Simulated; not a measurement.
# CoAs, PBE +U: a self-consistent calculation at fixed positions

Program: an electronic-structure code (development build), plane waves with its own PAW datasets. The cell is a known structure type with other elements put in, at an estimated volume. It was generated, and needn't be a real material.

## Input

Lengths are in Å, energies in eV and positions fractional. Keys for the starting density, mixing and convergence are left out.

```yaml
crystal:
  lattice:
    - [0.0, 2.77448183, 2.77448183]
    - [2.77448183, 0.0, 2.77448183]
    - [2.77448183, 2.77448183, 0.0]
  atoms:
    - { symbol: Co, position: [0.0, 0.0, 0.0], spin: 4.0 }
    - { symbol: As, position: [0.25, 0.25, 0.25] }
kpoints:
  mp_grid: { grid: [6, 6, 6], shift: [0.0, 0.0, 0.0] }
magnetization:
  spin_polarized: true
scf:
  occupations: { method: fermi_dirac }
hamiltonian:
  pseudopotentials: { kind: paw }
  xc: pbe
  hubbard:
    projectors: all-electron-ortho-atomic
    sites: [{ species: Co, l: d, u_eff: 5.1 }]
basis:
  ecutwfc: 420
```

## Result

- Free energy: -9979.1941 eV per cell, -4989.5971 eV per atom (its zero depends on the PAW datasets)
- Energy extrapolated to zero smearing: -9979.1830 eV per cell
- Valence electrons: 32
- k-points at the start of the run: 16
- Spin: collinear
- Total spin moment of the cell: about 2.0 μB

Electrons near each atom are the smooth valence density's integral over a sphere (radii in Å: Co 1.39, As 1.40). The spheres may overlap, only waves up to 11 Å⁻¹ are summed, and the values aren't ionic charges. The spin moments are the program's own, from other spheres that don't overlap.

| Atom | Electrons | Spin moment, μB |
|---|---|---|
| Co 1 | 16.39 | 2.26 |
| As 2 | 14.17 | -0.23 |

Eigenvalues of the Hubbard occupation matrices (spin up; spin down):

- Co 1 3d: 0.98 0.98 0.98 0.99 0.99; 0.19 0.19 0.19 0.98 0.98

Long-wave Fourier components of the smooth valence density, as the integral over the cell of the density times exp(-iG·r), in electrons:

| h k l | d, Å | Re | Im |
|---|---|---|---|
| 0 0 1 | 3.204 | 12.9 | -10.5 |
| 0 1 0 | 3.204 | 12.9 | -10.5 |
| 1 0 0 | 3.204 | 12.9 | -10.5 |
| 1 1 1 | 3.204 | 12.9 | 10.5 |
| 0 1 1 | 2.775 | 2.48 | 0.00 |
| 1 0 1 | 2.775 | 2.48 | 0.00 |
| 1 1 0 | 2.775 | 2.48 | 0.00 |
| 0 1 -1 | 1.962 | 16.4 | 0.00 |
| 1 0 -1 | 1.962 | 16.4 | 0.00 |
| 1 1 2 | 1.962 | 16.4 | 0.00 |
| 1 -1 0 | 1.962 | 16.4 | 0.00 |
| 1 2 1 | 1.962 | 16.4 | 0.00 |
| 2 1 1 | 1.962 | 16.4 | 0.00 |
| 0 1 2 | 1.673 | 8.05 | 5.80 |

This state isn't known to be the ground state.
